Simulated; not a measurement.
# Fe2B2Gd, HSE06: a self-consistent calculation at fixed positions

Program: an electronic-structure code (development build), plane waves with its own PAW datasets. The cell is strained, with displaced atoms. It was generated, and needn't be a real material.

## Input

Lengths are in Å, energies in eV and positions fractional. Keys for the starting density, mixing and convergence are left out.

```yaml
crystal:
  lattice:
    - [0.028262, 3.557905, -0.025287]
    - [3.630816, 0.028262, -0.047929]
    - [1.893572, 1.826867, -4.710128]
  atoms:
    - { symbol: Fe, position: [0.704932, 0.248954, 0.553035], spin: 4.0 }
    - { symbol: Fe, position: [0.243627, 0.71653, 0.506821], spin: -4.0 }
    - { symbol: B, position: [0.323829, 0.299701, 0.311941] }
    - { symbol: B, position: [0.613948, 0.651055, 0.747575] }
    - { symbol: Gd, position: [0.923914, 0.966042, 0.033139], spin: 7.0 }
kpoints:
  mp_grid: { grid: [5, 5, 4], shift: [0, 0, 0] }
magnetization:
  spin_polarized: true
scf:
  occupations: { method: gaussian, width: 0.1688 }
hamiltonian:
  pseudopotentials: { kind: paw }
  xc: hse06
basis:
  ecutwfc: 420
```

## Result

- Free energy: -18604.6876 eV per cell, -3720.9375 eV per atom (its zero depends on the PAW datasets)
- Energy extrapolated to zero smearing: -18604.6804 eV per cell
- Valence electrons: 56
- k-points at the start of the run: 51
- Spin: collinear
- Total spin moment of the cell: about 7.8 μB

Electrons near each atom are the smooth valence density's integral over a sphere (radii in Å: Fe 1.40, B 1.15, Gd 1.40). The spheres may overlap, only waves up to 11 Å⁻¹ are summed, and the values aren't ionic charges. The spin moments are the program's own, from other spheres that don't overlap.

| Atom | Electrons | Spin moment, μB |
|---|---|---|
| Fe 1 | 16.39 | 2.61 |
| Fe 2 | 16.50 | -2.05 |
| B 3 | 3.00 | 0.03 |
| B 4 | 3.00 | -0.05 |
| Gd 5 | 15.85 | 7.04 |

Long-wave Fourier components of the smooth valence density, as its integral over the cell times exp(-iG·r), in electrons:

| h k l | d, Å | Re | Im |
|---|---|---|---|
| 0 0 1 | 4.672 | -14.1 | 2.36 |
| 0 1 1 | 3.414 | 14.9 | -0.39 |
| 0 1 0 | 3.353 | 7.27 | 1.98 |
| 1 0 1 | 3.340 | 8.21 | 3.09 |
| 1 0 0 | 3.309 | 5.12 | 4.31 |
| 1 1 1 | 2.560 | -10.5 | 2.79 |
| 1 -1 0 | 2.521 | -9.42 | 1.32 |
| 0 1 2 | 2.396 | 2.21 | 0.05 |
| 1 0 2 | 2.360 | 12.8 | -0.53 |
| 0 0 2 | 2.336 | 22.9 | -9.35 |
| 0 1 -1 | 2.333 | 8.06 | 3.56 |
| 1 0 -1 | 2.327 | 12.3 | 7.39 |
| 1 1 2 | 2.273 | 25.5 | 0.19 |
| 1 -1 -1 | 2.227 | 23.4 | 7.48 |

This state isn't known to be the ground state.
